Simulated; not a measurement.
# Lu2P2S6, r2SCAN: a self-consistent calculation at fixed positions

Program: an electronic-structure code (development build), plane waves with its own PAW datasets. The cell is a known structure type with other elements put in, then strained and with its atoms displaced. It was generated, and needn't be a real material.

## Input

Lengths are in Å, energies in eV and positions fractional. Keys for the starting density, mixing and convergence are left out.

```yaml
crystal:
  lattice:
    - [5.709406, 3.594209, -0.03886]
    - [5.687789, -3.559915, 0.006936]
    - [3.907193, 0.046399, -5.408224]
  atoms:
    - { symbol: Lu, position: [0.252078, 0.752149, 0.005753] }
    - { symbol: Lu, position: [0.749832, 0.234892, 0.007315] }
    - { symbol: P, position: [0.157725, 0.135691, 0.430339] }
    - { symbol: P, position: [0.829147, 0.849995, 0.590503] }
    - { symbol: S, position: [0.769653, 0.220285, 0.499434] }
    - { symbol: S, position: [0.233101, 0.791526, 0.490163] }
    - { symbol: S, position: [0.209475, 0.205873, 0.660287] }
    - { symbol: S, position: [0.81169, 0.806123, 0.325373] }
    - { symbol: S, position: [0.318535, 0.319716, 0.048977] }
    - { symbol: S, position: [0.666514, 0.683357, 0.93523] }
kpoints:
  mp_grid: { grid: [3, 3, 4], shift: [0.5, 0.0, 0.5] }
magnetization:
  spin_polarized: false
scf:
  occupations: { method: fermi_dirac }
  lower_state_search: "off"
hamiltonian:
  pseudopotentials: { kind: paw }
  xc: r2scan
basis:
  ecutwfc: 500
```

## Result

- Free energy: -36446.3012 eV per cell, -3644.6301 eV per atom (its zero depends on the PAW datasets)
- Energy extrapolated to zero smearing: -36446.2210 eV per cell
- Valence electrons: 96
- k-points at the start of the run: 18
- Spin: not polarised

Electrons near each atom are the smooth valence density's integral over a sphere (radii in Å: Lu 1.40, P 1.39, S 1.32). The spheres may overlap, only waves up to 11 Å⁻¹ are summed, and the values aren't ionic charges.

| Atom | Electrons |
|---|---|
| Lu 1 | 22.92 |
| Lu 2 | 22.85 |
| P 3 | 5.45 |
| P 4 | 5.54 |
| S 5 | 5.43 |
| S 6 | 5.54 |
| S 7 | 5.53 |
| S 8 | 5.65 |
| S 9 | 5.54 |
| S 10 | 5.77 |

Long-wave Fourier components of the smooth valence density, as its integral over the cell times exp(-iG·r), in electrons:

| h k l | d, Å | Re | Im |
|---|---|---|---|
| 0 1 0 | 5.659 | 8.00 | 0.18 |
| 1 0 0 | 5.645 | 3.06 | -0.27 |
| 1 1 1 | 5.413 | 38.6 | -0.90 |
| 0 0 1 | 5.397 | 31.9 | -1.46 |
| 1 0 1 | 4.913 | -7.63 | -0.65 |
| 0 1 1 | 4.845 | -5.94 | -0.08 |
| 1 1 0 | 4.610 | 35.4 | 1.41 |
| 1 -1 0 | 3.577 | -25.6 | 1.73 |
| 2 1 1 | 3.363 | 6.32 | 1.12 |
| 0 1 -1 | 3.361 | -6.82 | 0.73 |
| 1 2 1 | 3.347 | 10.6 | 0.96 |
| 1 1 2 | 3.336 | 44.8 | -1.65 |
| 1 0 -1 | 3.333 | -7.95 | 0.64 |
| 1 -1 1 | 2.999 | -30.1 | 4.01 |

This state isn't known to be the ground state.
